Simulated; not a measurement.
# Tl4Se4, r2SCAN0: a self-consistent calculation at fixed positions

Program: an electronic-structure code (development build), plane waves with its own PAW datasets. The cell matches entry 1010454 of the Crystallography Open Database, at 0.998 times its volume per atom.

## Input

Lengths are in Å, energies in eV and positions fractional. Keys for the starting density, mixing and convergence are left out.

```yaml
crystal:
  lattice:
    - [-4.007508, 4.007508, 3.497825]
    - [4.007508, -4.007508, 3.497825]
    - [4.007508, 4.007508, -3.497825]
  atoms:
    - { symbol: Tl, position: [0.25, 0.25, 0.0] }
    - { symbol: Tl, position: [0.75, 0.75, 0.0] }
    - { symbol: Tl, position: [0.75, 0.25, 0.5] }
    - { symbol: Tl, position: [0.25, 0.75, 0.5] }
    - { symbol: Se, position: [0.679, 0.179, 0.858] }
    - { symbol: Se, position: [0.179, 0.321, 0.5] }
    - { symbol: Se, position: [0.321, 0.821, 0.142] }
    - { symbol: Se, position: [0.821, 0.679, 0.5] }
kpoints:
  mp_grid: { grid: [2, 2, 2], shift: [0, 0, 0] }
magnetization:
  spin_polarized: false
scf:
  occupations: { method: fermi_dirac }
hamiltonian:
  pseudopotentials: { kind: paw }
  xc: r2scan0
basis:
  ecutwfc: 500
```

## Result

The hybrid ran on the mesh above. Its free energy and density were then corrected to a 4×4×3 mesh, by adding the change that an r2SCAN run showed between the two meshes.

- Free energy: -67736.4629 eV per cell, -8467.0579 eV per atom (its zero depends on the PAW datasets)
- Valence electrons: 116
- k-points at the start of the run: 4
- Spin: not polarised

Electrons near each atom are the smooth valence density's integral over a sphere (radii in Å: Tl 1.40, Se 1.40). The spheres may overlap, only waves up to 11 Å⁻¹ are summed, and the values aren't ionic charges.

| Atom | Electrons |
|---|---|
| Tl 1 | 11.15 |
| Tl 2 | 11.15 |
| Tl 3 | 11.27 |
| Tl 4 | 11.27 |
| Se 5 | 14.98 |
| Se 6 | 14.98 |
| Se 7 | 14.98 |
| Se 8 | 14.98 |

Long-wave Fourier components of the smooth valence density, as its integral over the cell times exp(-iG·r), in electrons:

| h k l | d, Å | Re | Im |
|---|---|---|---|
| 0 0 1 | 5.668 | -10.5 | 0.00 |
| 1 -1 0 | 5.668 | -10.5 | 0.00 |
| 1 -1 1 | 4.008 | 3.43 | 0.00 |
| 1 -1 -1 | 4.008 | 3.43 | 0.00 |
| 1 1 -1 | 3.498 | 16.1 | 0.00 |
| 0 1 1 | 3.190 | 31.9 | 0.00 |
| 0 1 -2 | 3.190 | -31.9 | 0.00 |
| 1 0 1 | 3.190 | -31.9 | 0.00 |
| 1 0 -2 | 3.190 | 31.9 | 0.00 |
| 1 -2 0 | 3.190 | -31.9 | 0.00 |
| 1 -2 1 | 3.190 | 31.9 | 0.00 |
| 2 -1 0 | 3.190 | 31.9 | 0.00 |
| 2 -1 -1 | 3.190 | -31.9 | 0.00 |
| 0 2 -1 | 2.977 | -8.15 | 0.00 |

This state isn't known to be the ground state.
